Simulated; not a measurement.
# Sn2Mn2Cu4Pt2CrSi, PBE: a self-consistent calculation at fixed positions

Program: an electronic-structure code (development build), plane waves with its own PAW datasets. The cell is a stack of two films. It was generated, and needn't be a real material.

## Input

Lengths are in Å, energies in eV and positions fractional. Keys for the starting density, mixing and convergence are left out.

```yaml
crystal:
  lattice:
    - [4.410197, -0.00065, 0.006858]
    - [2.205661, -3.825445, -0.002959]
    - [0.01857, 0.019972, 11.983811]
  atoms:
    - { symbol: Sn, position: [0.523151, 0.513841, 0.209294] }
    - { symbol: Sn, position: [0.85849, 0.850897, 0.505803] }
    - { symbol: Mn, position: [0.818475, 0.899156, 0.042415] }
    - { symbol: Mn, position: [0.149987, 0.173418, 0.358149] }
    - { symbol: Cu, position: [0.216895, 0.135898, 0.12407] }
    - { symbol: Cu, position: [0.53019, 0.432809, 0.416293] }
    - { symbol: Cu, position: [0.85998, 0.785602, 0.274979] }
    - { symbol: Cu, position: [0.142246, 0.188562, 0.571163] }
    - { symbol: Pt, position: [0.895397, 0.845786, 0.804081] }
    - { symbol: Pt, position: [0.6113, 0.4816, 0.928371] }
    - { symbol: Cr, position: [0.551994, 0.477314, 0.719777] }
    - { symbol: Si, position: [0.272991, 0.137219, 0.846466] }
kpoints:
  mp_grid: { grid: [5, 5, 2], shift: [0.0, 0.5, 0.0] }
magnetization:
  spin_polarized: false
scf:
  occupations: { method: fermi_dirac }
  lower_state_search: "off"
hamiltonian:
  pseudopotentials: { kind: paw }
  xc: pbe
basis:
  ecutwfc: 420
```

## Result

- Free energy: -75400.0469 eV per cell, -6283.3372 eV per atom (its zero depends on the PAW datasets)
- Energy extrapolated to zero smearing: -75399.6307 eV per cell
- Valence electrons: 188
- k-points at the start of the run: 26
- Spin: not polarised

Electrons near each atom are the smooth valence density's integral over a sphere (radii in Å: Sn 1.40, Mn 1.40, Cu 1.40, Pt 1.40, Cr 1.40, Si 1.40). The spheres may overlap, only waves up to 11 Å⁻¹ are summed, and the values aren't ionic charges.

| Atom | Electrons |
|---|---|
| Sn 1 | 12.38 |
| Sn 2 | 12.32 |
| Mn 3 | 14.20 |
| Mn 4 | 14.37 |
| Cu 5 | 18.49 |
| Cu 6 | 18.70 |
| Cu 7 | 18.67 |
| Cu 8 | 18.45 |
| Pt 9 | 17.02 |
| Pt 10 | 16.94 |
| Cr 11 | 13.10 |
| Si 12 | 3.26 |

Long-wave Fourier components of the smooth valence density, as its integral over the cell times exp(-iG·r), in electrons:

| h k l | d, Å | Re | Im |
|---|---|---|---|
| 0 0 1 | 11.984 | -6.69 | -20.2 |
| 0 0 2 | 5.992 | -1.52 | 9.32 |
| 0 0 3 | 3.995 | -9.63 | -6.18 |
| 0 1 0 | 3.825 | 1.54 | -6.26 |
| 1 1 0 | 3.821 | 6.98 | 0.70 |
| 1 0 0 | 3.820 | 6.14 | 15.5 |
| 0 1 -1 | 3.647 | 7.66 | 21.5 |
| 1 0 1 | 3.644 | -14.8 | 10.9 |
| 1 1 1 | 3.642 | -1.90 | 17.6 |
| 0 1 1 | 3.640 | 2.58 | 9.02 |
| 1 1 -1 | 3.640 | 3.32 | -9.78 |
| 1 0 -1 | 3.635 | 1.88 | 15.2 |
| 0 1 -2 | 3.229 | 21.6 | 2.81 |
| 1 0 2 | 3.228 | -22.1 | -15.0 |

This state isn't known to be the ground state.
